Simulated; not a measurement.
# Li4B2O7Al, r2SCAN: a self-consistent calculation at fixed positions

Program: an electronic-structure code (development build), plane waves with its own PAW datasets. The cell is a crystal's, with a point defect. It was generated, and needn't be a real material.

## Input

Lengths are in Å, energies in eV and positions fractional. Keys for the starting density, mixing and convergence are left out.

```yaml
crystal:
  lattice:
    - [-2.881227, 0.16857, 4.867657]
    - [2.616257, 0.116408, 4.710161]
    - [2.697655, 5.427464, 0.08715]
  atoms:
    - { symbol: Li, position: [0.476091, 0.485062, 0.25051] }
    - { symbol: Li, position: [0.75648, 0.789624, 0.240134] }
    - { symbol: Li, position: [0.507807, 0.522567, 0.746168] }
    - { symbol: Li, position: [0.231813, 0.227046, 0.749459] }
    - { symbol: B, position: [0.119045, 0.134222, 0.247977] }
    - { symbol: B, position: [0.859521, 0.877367, 0.744759] }
    - { symbol: O, position: [0.303869, 0.15766, 0.084968] }
    - { symbol: O, position: [0.143885, 0.326403, 0.394585] }
    - { symbol: O, position: [0.270042, 0.766815, 0.413812] }
    - { symbol: O, position: [0.766723, 0.265602, 0.092519] }
    - { symbol: O, position: [0.694389, 0.851345, 0.908539] }
    - { symbol: O, position: [0.851209, 0.683421, 0.584331] }
    - { symbol: Al, position: [0.743278, 0.236832, 0.599872] }
    - { symbol: O, position: [0.233211, 0.737914, 0.90286] }
kpoints:
  mp_grid: { grid: [4, 4, 4], shift: [0.5, 0.0, 0.5] }
magnetization:
  spin_polarized: false
scf:
  occupations: { method: fermi_dirac, width: 0.103 }
  lower_state_search: "off"
hamiltonian:
  pseudopotentials: { kind: paw }
  xc: r2scan
basis:
  ecutwfc: 500
```

## Result

- Free energy: -5646.5081 eV per cell, -403.3220 eV per atom (its zero depends on the PAW datasets)
- Energy extrapolated to zero smearing: -5646.3636 eV per cell
- Valence electrons: 63
- k-points at the start of the run: 32
- Spin: not polarised

Electrons near each atom are the smooth valence density's integral over a sphere (radii in Å: Li 1.40, B 1.15, O 0.95, Al 1.40). The spheres may overlap, only waves up to 11 Å⁻¹ are summed, and the values aren't ionic charges.

| Atom | Electrons |
|---|---|
| Li 1 | 3.41 |
| Li 2 | 3.49 |
| Li 3 | 3.68 |
| Li 4 | 3.41 |
| B 5 | 3.51 |
| B 6 | 3.68 |
| O 7 | 5.56 |
| O 8 | 5.61 |
| O 9 | 5.61 |
| O 10 | 5.54 |
| O 11 | 5.61 |
| O 12 | 5.58 |
| Al 13 | 2.34 |
| O 14 | 5.49 |

Long-wave Fourier components of the smooth valence density, as its integral over the cell times exp(-iG·r), in electrons:

| h k l | d, Å | Re | Im |
|---|---|---|---|
| 0 0 1 | 5.446 | 3.48 | -2.15 |
| 1 1 0 | 4.777 | -4.03 | -0.41 |
| 1 0 0 | 4.529 | 1.77 | -4.02 |
| 1 0 -1 | 4.380 | -0.59 | 3.44 |
| 0 1 1 | 4.300 | -3.61 | -3.88 |
| 0 1 0 | 4.254 | 0.34 | 4.32 |
| 1 1 1 | 3.702 | -2.20 | -0.84 |
| 1 1 -1 | 3.490 | 8.08 | 2.22 |
| 1 0 1 | 2.977 | -9.90 | 3.14 |
| 0 1 2 | 2.883 | -8.95 | 2.41 |
| 1 0 -2 | 2.852 | -8.94 | -0.97 |
| 0 1 -1 | 2.841 | 15.0 | -4.67 |
| 2 1 0 | 2.775 | -11.1 | -3.96 |
| 1 -1 -1 | 2.745 | -3.04 | -2.13 |

This state isn't known to be the ground state.
